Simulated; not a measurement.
# TbRu3B2, PBE: a self-consistent calculation at fixed positions

Program: an electronic-structure code (development build), plane waves with its own PAW datasets. The cell is a slab in vacuum. It was generated, and needn't be a real material.

## Input

Lengths are in Å, energies in eV and positions fractional. Keys for the starting density, mixing and convergence are left out.

```yaml
crystal:
  lattice:
    - [2.970393, 0.0, 0.0]
    - [-0.018427, 5.445285, 0.0]
    - [0.0, 0.0, 20.97404547]
  atoms:
    - { symbol: Tb, position: [0.048553, 0.774242, 0.49295239] }
    - { symbol: Ru, position: [0.48456, 0.305539, 0.47976523] }
    - { symbol: Ru, position: [0.519059, 0.988776, 0.58648009] }
    - { symbol: Ru, position: [0.493773, 0.558266, 0.59473722] }
    - { symbol: B, position: [0.023676, 0.295418, 0.40526278] }
    - { symbol: B, position: [0.98206, 0.258333, 0.56751947] }
kpoints:
  mp_grid: { grid: [6, 4, 1], shift: [0.5, 0.5, 0.0] }
magnetization:
  spin_polarized: true
scf:
  occupations: { method: methfessel_paxton, width: 0.1251 }
hamiltonian:
  pseudopotentials: { kind: paw }
  xc: pbe
efield:
  axis: 3
  dipole_correction: true
basis:
  ecutwfc: 420
```

## Result

- Free energy: -27887.3539 eV per cell, -4647.8923 eV per atom (its zero depends on the PAW datasets)
- Energy extrapolated to zero smearing: -27887.3543 eV per cell
- Valence electrons: 73
- k-points at the start of the run: 12
- Spin: collinear
- Total spin moment of the cell: about 6.2 μB

Electrons near each atom are the smooth valence density's integral over a sphere (radii in Å: Tb 1.40, Ru 1.40, B 1.15). The spheres may overlap, only waves up to 11 Å⁻¹ are summed, and the values aren't ionic charges. The spin moments are the program's own, from other spheres that don't overlap.

| Atom | Electrons | Spin moment, μB |
|---|---|---|
| Tb 1 | 17.05 | 5.91 |
| Ru 2 | 15.32 | 0.03 |
| Ru 3 | 15.47 | 0.08 |
| Ru 4 | 15.24 | 0.08 |
| B 5 | 2.40 | -0.05 |
| B 6 | 2.98 | -0.01 |

Long-wave Fourier components of the smooth valence density, as its integral over the cell times exp(-iG·r), in electrons:

| h k l | d, Å | Re | Im |
|---|---|---|---|
| 0 0 1 | 20.974 | -66.2 | 13.8 |
| 0 0 2 | 10.487 | 48.4 | -21.8 |
| 0 0 3 | 6.991 | -26.6 | 20.9 |
| 0 1 0 | 5.445 | -2.15 | 4.08 |
| 0 1 1 | 5.271 | -2.64 | -3.06 |
| 0 1 -1 | 5.271 | 6.15 | -4.50 |
| 0 0 4 | 5.244 | 8.03 | -11.9 |
| 0 1 2 | 4.833 | 6.40 | 1.38 |
| 0 1 -2 | 4.833 | -8.04 | 4.69 |
| 0 1 3 | 4.296 | -7.70 | 0.58 |
| 0 1 -3 | 4.296 | 7.65 | -5.02 |
| 0 0 5 | 4.195 | 2.27 | -1.73 |
| 0 1 4 | 3.777 | 6.24 | -2.12 |
| 0 1 -4 | 3.777 | -5.79 | 5.66 |

This state isn't known to be the ground state. An open f shell has many self-consistent states, and a run often ends in a higher one.
